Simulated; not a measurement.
# Cl10Li2Ho4, r2SCAN: a self-consistent calculation at fixed positions

Program: an electronic-structure code (development build), plane waves with its own PAW datasets. The cell is a known structure type with other elements put in, at an estimated volume. It was generated, and needn't be a real material.

## Input

Lengths are in Å, energies in eV and positions fractional. Keys for the starting density, mixing and convergence are left out.

```yaml
crystal:
  lattice:
    - [0.0, 6.45972856, 0.0]
    - [7.58879143, -3.22986378, 0.0]
    - [0.68523918, 0.0, -7.06480656]
  atoms:
    - { symbol: Cl, position: [0.2891, 0.4392, 0.6852] }
    - { symbol: Cl, position: [0.8499, 0.5608, 0.8148] }
    - { symbol: Cl, position: [0.7109, 0.5608, 0.3148] }
    - { symbol: Cl, position: [0.1501, 0.4392, 0.1852] }
    - { symbol: Cl, position: [0.5312, 0.8172, 0.9267] }
    - { symbol: Cl, position: [0.714, 0.1828, 0.5733] }
    - { symbol: Cl, position: [0.4688, 0.1828, 0.0733] }
    - { symbol: Cl, position: [0.286, 0.8172, 0.4267] }
    - { symbol: Cl, position: [0.0682, 0.0, 0.75] }
    - { symbol: Cl, position: [0.9318, 0.0, 0.25] }
    - { symbol: Li, position: [0.5, 0.5, 0.0] }
    - { symbol: Li, position: [0.0, 0.5, 0.5] }
    - { symbol: Ho, position: [0.66897, 0.79288, 0.56761] }
    - { symbol: Ho, position: [0.87609, 0.20712, 0.93239] }
    - { symbol: Ho, position: [0.33103, 0.20712, 0.43239] }
    - { symbol: Ho, position: [0.12391, 0.79288, 0.06761] }
kpoints:
  mp_grid: { grid: [3, 3, 3], shift: [0.0, 0.5, 0.0] }
magnetization:
  spin_polarized: false
scf:
  occupations: { method: gaussian, width: 0.0136 }
  lower_state_search: standard
hamiltonian:
  pseudopotentials: { kind: paw }
  xc: r2scan
basis:
  ecutwfc: 500
```

## Result

- Free energy: -56595.2634 eV per cell, -3537.2040 eV per atom (its zero depends on the PAW datasets)
- Energy extrapolated to zero smearing: -56595.2493 eV per cell
- Valence electrons: 160
- k-points at the start of the run: 10
- Spin: not polarised

Electrons near each atom are the smooth valence density's integral over a sphere (radii in Å: Cl 1.28, Li 1.40, Ho 1.40). The spheres may overlap, only waves up to 11 Å⁻¹ are summed, and the values aren't ionic charges.

| Atom | Electrons |
|---|---|
| Cl 1 | 6.29 |
| Cl 2 | 6.29 |
| Cl 3 | 6.29 |
| Cl 4 | 6.29 |
| Cl 5 | 6.30 |
| Cl 6 | 6.30 |
| Cl 7 | 6.30 |
| Cl 8 | 6.30 |
| Cl 9 | 6.32 |
| Cl 10 | 6.32 |
| Li 11 | 2.72 |
| Li 12 | 2.72 |
| Ho 13 | 18.95 |
| Ho 14 | 18.95 |
| Ho 15 | 18.95 |
| Ho 16 | 18.95 |

Long-wave Fourier components of the smooth valence density, as its integral over the cell times exp(-iG·r), in electrons:

| h k l | d, Å | Re | Im |
|---|---|---|---|
| 0 1 0 | 7.553 | 14.7 | 0.00 |
| 1 0 0 | 5.939 | 8.70 | 0.00 |
| 1 -1 0 | 5.939 | 8.70 | 0.00 |
| 1 0 1 | 4.634 | 7.28 | 0.00 |
| 1 -1 -1 | 4.634 | -7.28 | 0.00 |
| 1 0 -1 | 4.464 | 49.7 | 0.00 |
| 1 -1 1 | 4.464 | -49.7 | 0.00 |
| 1 1 0 | 3.971 | -1.89 | 0.00 |
| 1 -2 0 | 3.971 | -1.89 | 0.00 |
| 0 2 0 | 3.777 | -39.2 | 0.00 |
| 1 1 1 | 3.580 | 51.4 | 0.00 |
| 1 -2 -1 | 3.580 | -51.4 | 0.00 |
| 0 0 2 | 3.532 | 33.5 | 0.00 |
| 1 1 -1 | 3.355 | 31.0 | 0.00 |

This state isn't known to be the ground state.
